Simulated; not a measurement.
# Pb2Mg4, r2SCAN: a self-consistent calculation at fixed positions

Program: an electronic-structure code (development build), plane waves with its own PAW datasets. The cell is strained, with displaced atoms. It was generated, and needn't be a real material.

## Input

Lengths are in Å, energies in eV and positions fractional. Keys for the starting density, mixing and convergence are left out.

```yaml
crystal:
  lattice:
    - [-6.993633, 3.435619, 3.671382]
    - [3.433234, 0.111558, 3.432659]
    - [3.50295, 3.406044, 0.041842]
  atoms:
    - { symbol: Pb, position: [0.008149, 0.000977, 0.007279] }
    - { symbol: Pb, position: [0.494622, 0.513842, 0.48763] }
    - { symbol: Mg, position: [0.123333, 0.379145, 0.373189] }
    - { symbol: Mg, position: [0.62224, 0.881502, 0.860838] }
    - { symbol: Mg, position: [0.372492, 0.097709, 0.138595] }
    - { symbol: Mg, position: [0.879884, 0.626714, 0.624094] }
kpoints:
  mp_grid: { grid: [3, 5, 5], shift: [0.0, 0.0, 0.5] }
magnetization:
  spin_polarized: false
scf:
  occupations: { method: gaussian, width: 0.0111 }
  lower_state_search: "off"
hamiltonian:
  pseudopotentials: { kind: paw }
  xc: r2scan
basis:
  ecutwfc: 500
```

## Result

- Free energy: -31548.2136 eV per cell, -5258.0356 eV per atom (its zero depends on the PAW datasets)
- Energy extrapolated to zero smearing: -31548.2136 eV per cell
- Valence electrons: 68
- k-points at the start of the run: 38
- Spin: not polarised

Electrons near each atom are the smooth valence density's integral over a sphere (radii in Å: Pb 1.40, Mg 1.40). The spheres may overlap, only waves up to 11 Å⁻¹ are summed, and the values aren't ionic charges.

| Atom | Electrons |
|---|---|
| Pb 1 | 12.28 |
| Pb 2 | 12.28 |
| Mg 3 | 8.81 |
| Mg 4 | 8.77 |
| Mg 5 | 8.83 |
| Mg 6 | 8.77 |

Long-wave Fourier components of the smooth valence density, as the integral over the cell of the density times exp(-iG·r), in electrons:

| h k l | d, Å | Re | Im |
|---|---|---|---|
| 1 0 0 | 8.147 | 0.24 | -1.44 |
| 1 -1 -1 | 4.190 | 0.06 | -0.99 |
| 0 1 0 | 4.087 | 1.05 | 1.82 |
| 2 0 0 | 4.073 | 20.3 | -0.36 |
| 0 0 1 | 4.066 | -0.96 | -1.30 |
| 0 1 1 | 4.031 | 19.9 | -0.58 |
| 1 0 -1 | 3.962 | 20.3 | -0.45 |
| 1 -1 0 | 3.858 | 16.7 | 0.80 |
| 2 -1 -1 | 3.481 | -12.5 | 0.90 |
| 1 1 0 | 3.477 | -12.4 | -1.76 |
| 1 0 1 | 3.382 | -12.7 | -0.12 |
| 1 1 1 | 3.223 | -0.35 | -2.11 |
| 2 0 -1 | 3.211 | -1.26 | -1.01 |
| 2 -1 0 | 3.092 | 0.72 | -1.67 |

This state isn't known to be the ground state.
